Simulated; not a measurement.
# PbTiO3, PBEsol with spin-orbit coupling: a self-consistent calculation at fixed positions

Program: an electronic-structure code (development build), plane waves with its own PAW datasets. The cell is strained, with displaced atoms. It was generated, and needn't be a real material.

## Input

Lengths are in Å, energies in eV and positions fractional. Keys for the starting density, mixing and convergence are left out.

```yaml
crystal:
  lattice:
    - [3.89115, 0.003636, 0.009179]
    - [0.003636, 3.721618, -0.105953]
    - [0.009603, -0.110854, 4.099668]
  atoms:
    - { symbol: Pb, position: [0.000706, 0.969676, 0.003745] }
    - { symbol: Ti, position: [0.528134, 0.549812, 0.527049], spin: 1, spin_axis: [0.00234, -0.02703, 0.99963] }
    - { symbol: O, position: [0.472094, 0.534089, 0.08223] }
    - { symbol: O, position: [0.476261, 0.023844, 0.591247] }
    - { symbol: O, position: [0.979097, 0.45567, 0.571179] }
kpoints:
  mp_grid: { grid: [5, 5, 5], shift: [0.0, 0.5, 0.0] }
magnetization:
  noncollinear: true
  spin_orbit: true
scf:
  occupations: { method: fermi_dirac, width: 0.0742 }
hamiltonian:
  pseudopotentials: { kind: paw_fr }
  xc: pbesol
basis:
  ecutwfc: 420
```

## Result

- Free energy: -15952.5484 eV per cell, -3190.5097 eV per atom (its zero depends on the PAW datasets)
- Energy extrapolated to zero smearing: -15952.5484 eV per cell
- Valence electrons: 44
- k-points at the start of the run: 125
- Spin: spinor wavefunctions, with every site's spin moment under 0.01 μB

Electrons near each atom are the smooth valence density's integral over a sphere (radii in Å: Pb 1.40, Ti 1.40, O 0.95). The spheres may overlap, only waves up to 11 Å⁻¹ are summed, and the values aren't ionic charges.

| Atom | Electrons |
|---|---|
| Pb 1 | 11.90 |
| Ti 2 | 12.51 |
| O 3 | 5.67 |
| O 4 | 5.76 |
| O 5 | 5.70 |

Long-wave Fourier components of the smooth valence density, as the integral over the cell of the density times exp(-iG·r), in electrons:

| h k l | d, Å | Re | Im |
|---|---|---|---|
| 0 0 1 | 4.095 | -3.57 | 3.70 |
| 1 0 0 | 3.891 | -4.13 | 0.52 |
| 0 1 0 | 3.717 | -3.82 | 3.20 |
| 0 1 -1 | 2.832 | 8.83 | 0.27 |
| 1 0 1 | 2.828 | 9.21 | -1.53 |
| 1 0 -1 | 2.814 | 10.2 | -2.16 |
| 1 1 0 | 2.691 | 8.49 | -3.73 |
| 1 -1 0 | 2.685 | 8.73 | 0.59 |
| 0 1 1 | 2.679 | 10.2 | 2.81 |
| 1 -1 1 | 2.291 | 9.58 | -4.41 |
| 1 1 -1 | 2.288 | 8.37 | 9.25 |
| 1 1 1 | 2.212 | 9.96 | 0.34 |
| 1 -1 -1 | 2.202 | 7.38 | 3.89 |
| 0 0 2 | 2.047 | 13.9 | -9.88 |

This state isn't known to be the ground state.
